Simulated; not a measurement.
# In2S2O6, PBE: a self-consistent calculation at fixed positions

Program: an electronic-structure code (development build), plane waves with its own PAW datasets. The cell is a known structure type with other elements put in, then strained and with its atoms displaced. It was generated, and needn't be a real material.

## Input

Lengths are in Å, energies in eV and positions fractional. Keys for the starting density, mixing and convergence are left out.

```yaml
crystal:
  lattice:
    - [4.366579, -0.005897, -0.010005]
    - [-0.007156, 5.279997, 0.001511]
    - [-1.829722, 0.004195, 6.128659]
  atoms:
    - { symbol: In, position: [0.637047, 0.263569, 0.304461] }
    - { symbol: In, position: [0.363434, 0.764886, 0.70351] }
    - { symbol: S, position: [0.059438, 0.744534, 0.183148] }
    - { symbol: S, position: [0.912531, 0.267582, 0.826425] }
    - { symbol: O, position: [0.680589, 0.771972, 0.133123] }
    - { symbol: O, position: [0.300636, 0.261045, 0.872227] }
    - { symbol: O, position: [0.2057, 0.497028, 0.332344] }
    - { symbol: O, position: [0.789276, 0.038439, 0.639468] }
    - { symbol: O, position: [0.780911, 0.484232, 0.667118] }
    - { symbol: O, position: [0.189386, 0.977297, 0.336326] }
kpoints:
  mp_grid: { grid: [4, 4, 3], shift: [0.0, 0.0, 0.5] }
magnetization:
  spin_polarized: false
scf:
  occupations: { method: gaussian, width: 0.1453 }
  lower_state_search: "off"
hamiltonian:
  pseudopotentials: { kind: paw }
  xc: pbe
basis:
  ecutwfc: 420
```

## Result

- Free energy: -16399.0211 eV per cell, -1639.9021 eV per atom (its zero depends on the PAW datasets)
- Energy extrapolated to zero smearing: -16398.9968 eV per cell
- Valence electrons: 74
- k-points at the start of the run: 26
- Spin: not polarised

Electrons near each atom are the smooth valence density's integral over a sphere (radii in Å: In 1.40, S 1.32, O 0.95). The spheres may overlap, only waves up to 11 Å⁻¹ are summed, and the values aren't ionic charges.

| Atom | Electrons |
|---|---|
| In 1 | 11.15 |
| In 2 | 11.17 |
| S 3 | 7.32 |
| S 4 | 7.22 |
| O 5 | 5.72 |
| O 6 | 5.68 |
| O 7 | 5.73 |
| O 8 | 5.69 |
| O 9 | 5.85 |
| O 10 | 5.79 |

Long-wave Fourier components of the smooth valence density, as its integral over the cell times exp(-iG·r), in electrons:

| h k l | d, Å | Re | Im |
|---|---|---|---|
| 0 0 1 | 6.124 | -7.07 | -0.54 |
| 0 1 0 | 5.280 | -0.32 | -1.15 |
| 1 0 0 | 4.181 | -4.07 | 0.60 |
| 1 0 -1 | 4.037 | -0.06 | -0.04 |
| 0 1 1 | 4.000 | -2.68 | 0.89 |
| 0 1 -1 | 3.998 | 1.19 | 0.77 |
| 1 -1 0 | 3.282 | -7.97 | 0.15 |
| 1 1 0 | 3.274 | 8.17 | -0.69 |
| 1 -1 -1 | 3.211 | 19.5 | 2.89 |
| 1 1 -1 | 3.203 | -23.4 | -0.16 |
| 1 0 1 | 3.066 | 0.82 | -1.86 |
| 0 0 2 | 3.062 | -23.2 | 0.25 |
| 1 0 -2 | 2.901 | -11.1 | 0.29 |
| 1 -1 1 | 2.653 | -0.48 | -1.10 |

This state isn't known to be the ground state.
